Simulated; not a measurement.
# Y2Sb2Ni2, PBE0: a self-consistent calculation at fixed positions

Program: an electronic-structure code (development build), plane waves with its own PAW datasets. The cell is strained, with displaced atoms. It was generated, and needn't be a real material.

## Input

Lengths are in Å, energies in eV and positions fractional. Keys for the starting density, mixing and convergence are left out.

```yaml
crystal:
  lattice:
    - [-3.082436, -0.037579, 3.145883]
    - [3.071752, -0.019828, 3.135199]
    - [0.01775, 6.260278, -0.057407]
  atoms:
    - { symbol: "Y", position: [0.040805, 0.997651, 0.482694], spin: 0.0 }
    - { symbol: "Y", position: [0.548079, 0.486859, 0.046515], spin: 0.0 }
    - { symbol: Sb, position: [0.05254, 0.96421, 0.018362], spin: 0.0 }
    - { symbol: Sb, position: [0.47016, 0.505385, 0.468221], spin: 0.0 }
    - { symbol: Ni, position: [0.018052, 0.49251, 0.300425], spin: 2.0 }
    - { symbol: Ni, position: [0.561553, 0.999188, 0.785254], spin: 2.0 }
kpoints:
  mp_grid: { grid: [2, 3, 2], shift: [0, 0, 0] }
magnetization:
  spin_polarized: true
scf:
  occupations: { method: fermi_dirac }
hamiltonian:
  pseudopotentials: { kind: paw }
  xc: pbe0
basis:
  ecutwfc: 420
```

## Result

The hybrid ran on the mesh above. Its free energy and density were then corrected to a 4×4×3 mesh, by adding the change that a PBE run showed between the two meshes.

- Free energy: -32356.9734 eV per cell, -5392.8289 eV per atom (its zero depends on the PAW datasets)
- Valence electrons: 88
- k-points at the start of the run: 8
- Spin: collinear
- Total spin moment of the cell: about -0.1 μB

Electrons near each atom are the smooth valence density's integral over a sphere (radii in Å: Y 1.40, Sb 1.40, Ni 1.38). The spheres may overlap, only waves up to 11 Å⁻¹ are summed, and the values aren't ionic charges. The spin moments are the program's own, from other spheres that don't overlap.

| Atom | Electrons | Spin moment, μB |
|---|---|---|
| Y 1 | 9.13 | 0.01 |
| Y 2 | 9.06 | -0.01 |
| Sb 3 | 13.34 | 0.00 |
| Sb 4 | 13.54 | 0.00 |
| Ni 5 | 18.38 | -0.09 |
| Ni 6 | 17.75 | -0.05 |

Long-wave Fourier components of the smooth valence density, as the integral over the cell of the density times exp(-iG·r), in electrons:

| h k l | d, Å | Re | Im |
|---|---|---|---|
| 0 0 1 | 6.259 | -1.71 | -7.19 |
| 1 0 0 | 4.403 | 0.72 | -1.36 |
| 0 1 0 | 4.388 | -0.24 | 1.77 |
| 1 0 -1 | 3.630 | 7.39 | 29.3 |
| 0 1 -1 | 3.608 | 16.0 | -29.0 |
| 0 1 1 | 3.579 | 14.9 | 32.1 |
| 1 0 1 | 3.573 | -7.53 | -21.7 |
| 1 1 0 | 3.140 | 2.09 | 4.09 |
| 0 0 2 | 3.130 | 3.46 | 14.0 |
| 1 -1 0 | 3.077 | 0.22 | 1.28 |
| 1 1 -1 | 2.828 | 5.73 | 2.80 |
| 1 1 1 | 2.786 | -2.82 | -5.09 |
| 1 -1 -1 | 2.768 | 3.83 | -2.36 |
| 1 -1 1 | 2.755 | -3.56 | -9.81 |

This state isn't known to be the ground state. The atoms' spin moments are those before the correction to the finer mesh.
